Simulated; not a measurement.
# WSr2O6Co, a composed functional: a self-consistent calculation at fixed positions

Program: an electronic-structure code (development build), plane waves with its own PAW datasets. The cell is strained, with displaced atoms. It was generated, and needn't be a real material.

## Input

Lengths are in Å, energies in eV and positions fractional. Keys for the starting density, mixing and convergence are left out.

```yaml
crystal:
  lattice:
    - [-0.014051, 3.897443, 3.937986]
    - [3.932754, -0.013597, 3.937531]
    - [3.926756, 3.89099, -0.007599]
  atoms:
    - { symbol: W, position: [0.998812, 0.987802, 0.996412] }
    - { symbol: Sr, position: [0.253891, 0.232509, 0.252668] }
    - { symbol: Sr, position: [0.744294, 0.745556, 0.757696] }
    - { symbol: O, position: [0.760451, 0.233593, 0.257975] }
    - { symbol: O, position: [0.227959, 0.775383, 0.256526] }
    - { symbol: O, position: [0.272131, 0.741272, 0.746283] }
    - { symbol: O, position: [0.749082, 0.263953, 0.734563] }
    - { symbol: O, position: [0.216772, 0.25314, 0.775048] }
    - { symbol: O, position: [0.743447, 0.763378, 0.251491] }
    - { symbol: Co, position: [0.503255, 0.507375, 0.512948] }
kpoints:
  mp_grid: { grid: [4, 4, 4], shift: [0.0, 0.0, 0.5] }
magnetization:
  spin_polarized: false
scf:
  occupations: { method: fermi_dirac }
  lower_state_search: "off"
hamiltonian:
  pseudopotentials: { kind: paw }
  xc:
    exchange: { pbe: { weight: 1.0, kappa: 1.183, mu: 0.1764 } }
    correlation: lyp
basis:
  ecutwfc: 420
```

## Result

- Free energy: -25868.3809 eV per cell, -2586.8381 eV per atom (its zero depends on the PAW datasets)
- Energy extrapolated to zero smearing: -25868.3155 eV per cell
- Valence electrons: 87
- k-points at the start of the run: 32
- Spin: not polarised

Electrons near each atom are the smooth valence density's integral over a sphere (radii in Å: W 1.40, Sr 1.40, O 0.95, Co 1.39). The spheres may overlap, only waves up to 11 Å⁻¹ are summed, and the values aren't ionic charges.

| Atom | Electrons |
|---|---|
| W 1 | 13.37 |
| Sr 2 | 8.05 |
| Sr 3 | 8.05 |
| O 4 | 5.72 |
| O 5 | 5.76 |
| O 6 | 5.78 |
| O 7 | 5.76 |
| O 8 | 5.75 |
| O 9 | 5.78 |
| Co 10 | 17.48 |

Long-wave Fourier components of the smooth valence density, as its integral over the cell times exp(-iG·r), in electrons:

| h k l | d, Å | Re | Im |
|---|---|---|---|
| 1 0 0 | 4.542 | -3.75 | 0.59 |
| 0 1 0 | 4.541 | -3.03 | 1.35 |
| 0 0 1 | 4.532 | -4.66 | 1.28 |
| 1 1 1 | 4.520 | -4.54 | 3.08 |
| 1 1 0 | 3.942 | 21.3 | -2.60 |
| 0 1 1 | 3.937 | 20.9 | -4.37 |
| 1 0 1 | 3.901 | 21.1 | -2.60 |
| 1 0 -1 | 2.788 | 18.7 | 0.33 |
| 1 2 1 | 2.783 | 17.9 | -1.27 |
| 1 -1 0 | 2.778 | 18.5 | 0.72 |
| 0 1 -1 | 2.775 | 18.4 | 3.46 |
| 2 1 1 | 2.770 | 18.1 | -3.45 |
| 1 1 2 | 2.764 | 17.9 | -2.21 |
| 1 -1 -1 | 2.377 | -2.51 | -1.30 |

This state isn't known to be the ground state.
